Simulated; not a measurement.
# W2Fe2O8PbMnRh2, PBE: a self-consistent calculation at fixed positions

Program: an electronic-structure code (development build), plane waves with its own PAW datasets. The cell is a stack of two films. It was generated, and needn't be a real material.

## Input

Lengths are in Å, energies in eV and positions fractional. Keys for the starting density, mixing and convergence are left out.

```yaml
crystal:
  lattice:
    - [6.108068, 0.179032, 0.127611]
    - [0.140341, 4.705296, -0.095746]
    - [0.154295, -0.147683, 7.263803]
  atoms:
    - { symbol: W, position: [0.201128, 0.211614, 0.401659] }
    - { symbol: W, position: [0.861647, 0.720338, 0.404951] }
    - { symbol: Fe, position: [0.346892, 0.699199, 0.09157] }
    - { symbol: Fe, position: [0.719664, 0.211122, 0.078565] }
    - { symbol: O, position: [0.141526, 0.532442, 0.525599] }
    - { symbol: O, position: [0.129611, 0.877925, 0.267411] }
    - { symbol: O, position: [0.923195, 0.367483, 0.274339] }
    - { symbol: O, position: [0.940687, 0.027175, 0.543389] }
    - { symbol: O, position: [0.432764, 0.050149, 0.571307] }
    - { symbol: O, position: [0.412763, 0.353538, 0.223307] }
    - { symbol: O, position: [0.643031, 0.85934, 0.23282] }
    - { symbol: O, position: [0.643423, 0.5537, 0.574689] }
    - { symbol: Pb, position: [0.899109, 0.278033, 0.827689] }
    - { symbol: Mn, position: [0.412187, 0.298883, 0.838827] }
    - { symbol: Rh, position: [0.646169, 0.808593, 0.837556] }
    - { symbol: Rh, position: [0.154962, 0.803362, 0.834975] }
kpoints:
  mp_grid: { grid: [3, 4, 3], shift: [0.5, 0.5, 0.5] }
magnetization:
  spin_polarized: false
scf:
  occupations: { method: fermi_dirac }
  lower_state_search: "off"
hamiltonian:
  pseudopotentials: { kind: paw }
  xc: pbe
basis:
  ecutwfc: 420
```

## Result

- Free energy: -62869.7602 eV per cell, -3929.3600 eV per atom (its zero depends on the PAW datasets)
- Energy extrapolated to zero smearing: -62869.4015 eV per cell
- Valence electrons: 171
- k-points at the start of the run: 18
- Spin: not polarised

Electrons near each atom are the smooth valence density's integral over a sphere (radii in Å: W 1.40, Fe 1.40, O 0.95, Pb 1.40, Mn 1.40, Rh 1.40). The spheres may overlap, only waves up to 11 Å⁻¹ are summed, and the values aren't ionic charges.

| Atom | Electrons |
|---|---|
| W 1 | 13.42 |
| W 2 | 13.20 |
| Fe 3 | 15.94 |
| Fe 4 | 16.02 |
| O 5 | 5.87 |
| O 6 | 5.83 |
| O 7 | 5.79 |
| O 8 | 5.84 |
| O 9 | 5.52 |
| O 10 | 5.65 |
| O 11 | 5.60 |
| O 12 | 5.55 |
| Pb 13 | 12.40 |
| Mn 14 | 14.19 |
| Rh 15 | 16.12 |
| Rh 16 | 16.12 |

Long-wave Fourier components of the smooth valence density, as its integral over the cell times exp(-iG·r), in electrons:

| h k l | d, Å | Re | Im |
|---|---|---|---|
| 0 0 1 | 7.254 | 13.6 | 5.12 |
| 1 0 0 | 6.096 | -2.34 | -0.66 |
| 1 0 1 | 4.771 | -23.1 | -0.72 |
| 0 1 0 | 4.696 | 3.98 | 3.45 |
| 1 0 -1 | 4.569 | -20.5 | 8.12 |
| 0 1 -1 | 4.021 | 3.41 | -2.74 |
| 0 1 1 | 3.868 | -1.63 | 4.33 |
| 1 1 0 | 3.834 | 8.30 | 4.52 |
| 0 0 2 | 3.627 | -6.96 | 21.9 |
| 1 -1 0 | 3.616 | -2.92 | 3.33 |
| 1 1 -1 | 3.399 | 31.6 | 6.80 |
| 1 1 1 | 3.380 | 30.1 | 2.60 |
| 1 -1 1 | 3.315 | -20.9 | 15.8 |
| 1 0 2 | 3.179 | 5.39 | 18.9 |

This state isn't known to be the ground state.
